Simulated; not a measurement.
# Ba2Zr2F12, PBE: a self-consistent calculation at fixed positions

Program: an electronic-structure code (development build), plane waves with its own PAW datasets. The cell is strained, with displaced atoms. It was generated, and needn't be a real material.

## Input

Lengths are in Å, energies in eV and positions fractional. Keys for the starting density, mixing and convergence are left out.

```yaml
crystal:
  lattice:
    - [3.86976, 5.578843, 0.114371]
    - [3.685142, -5.453981, 0.008542]
    - [-0.088188, -0.051354, -5.385505]
  atoms:
    - { symbol: Ba, position: [0.254783, 0.761141, 0.565118] }
    - { symbol: Ba, position: [0.728514, 0.239626, 0.411413] }
    - { symbol: Zr, position: [0.271447, 0.248914, 0.013762] }
    - { symbol: Zr, position: [0.794785, 0.768528, 0.99174] }
    - { symbol: F, position: [0.402761, 0.558143, 0.862745] }
    - { symbol: F, position: [0.070044, 0.926116, 0.823607] }
    - { symbol: F, position: [0.593752, 0.465673, 0.193581] }
    - { symbol: F, position: [0.932052, 0.071871, 0.151346] }
    - { symbol: F, position: [0.667215, 0.941639, 0.7535] }
    - { symbol: F, position: [0.811436, 0.586049, 0.733122] }
    - { symbol: F, position: [0.924091, 0.661432, 0.223823] }
    - { symbol: F, position: [0.553501, 0.811751, 0.243132] }
    - { symbol: F, position: [0.335148, 0.051946, 0.24952] }
    - { symbol: F, position: [0.154979, 0.417629, 0.214629] }
    - { symbol: F, position: [0.058442, 0.312085, 0.742882] }
    - { symbol: F, position: [0.4652, 0.169433, 0.782253] }
kpoints:
  mp_grid: { grid: [3, 3, 4], shift: [0.5, 0.0, 0.5] }
magnetization:
  spin_polarized: false
scf:
  occupations: { method: fermi_dirac }
  lower_state_search: "off"
hamiltonian:
  pseudopotentials: { kind: paw }
  xc: pbe
basis:
  ecutwfc: 420
```

## Result

- Free energy: -29991.7513 eV per cell, -1874.4845 eV per atom (its zero depends on the PAW datasets)
- Energy extrapolated to zero smearing: -29991.7513 eV per cell
- Valence electrons: 128
- k-points at the start of the run: 18
- Spin: not polarised

Electrons near each atom are the smooth valence density's integral over a sphere (radii in Å: Ba 1.40, Zr 1.40, F 0.96). The spheres may overlap, only waves up to 11 Å⁻¹ are summed, and the values aren't ionic charges.

| Atom | Electrons |
|---|---|
| Ba 1 | 7.41 |
| Ba 2 | 7.45 |
| Zr 3 | 10.41 |
| Zr 4 | 10.98 |
| F 5 | 6.76 |
| F 6 | 6.81 |
| F 7 | 6.78 |
| F 8 | 6.79 |
| F 9 | 6.75 |
| F 10 | 6.80 |
| F 11 | 6.86 |
| F 12 | 6.72 |
| F 13 | 6.79 |
| F 14 | 6.78 |
| F 15 | 6.71 |
| F 16 | 6.75 |

Long-wave Fourier components of the smooth valence density, as its integral over the cell times exp(-iG·r), in electrons:

| h k l | d, Å | Re | Im |
|---|---|---|---|
| 1 0 0 | 6.326 | 0.01 | 1.68 |
| 0 1 0 | 6.136 | 2.09 | 1.19 |
| 1 -1 0 | 5.513 | 15.9 | -2.19 |
| 0 0 1 | 5.383 | 22.5 | -1.67 |
| 1 0 -1 | 4.178 | 0.85 | -3.18 |
| 0 1 -1 | 4.079 | 1.80 | -3.47 |
| 1 0 1 | 4.026 | 3.30 | -0.61 |
| 0 1 1 | 4.015 | -1.89 | 2.63 |
| 1 -1 -1 | 3.887 | 30.7 | 0.58 |
| 1 -1 1 | 3.817 | 29.6 | 0.46 |
| 1 1 0 | 3.774 | -17.5 | 1.05 |
| 2 -1 0 | 3.348 | 8.07 | 2.55 |
| 1 -2 0 | 3.263 | -6.45 | -2.28 |
| 2 0 0 | 3.163 | -1.87 | 2.51 |

This state isn't known to be the ground state.
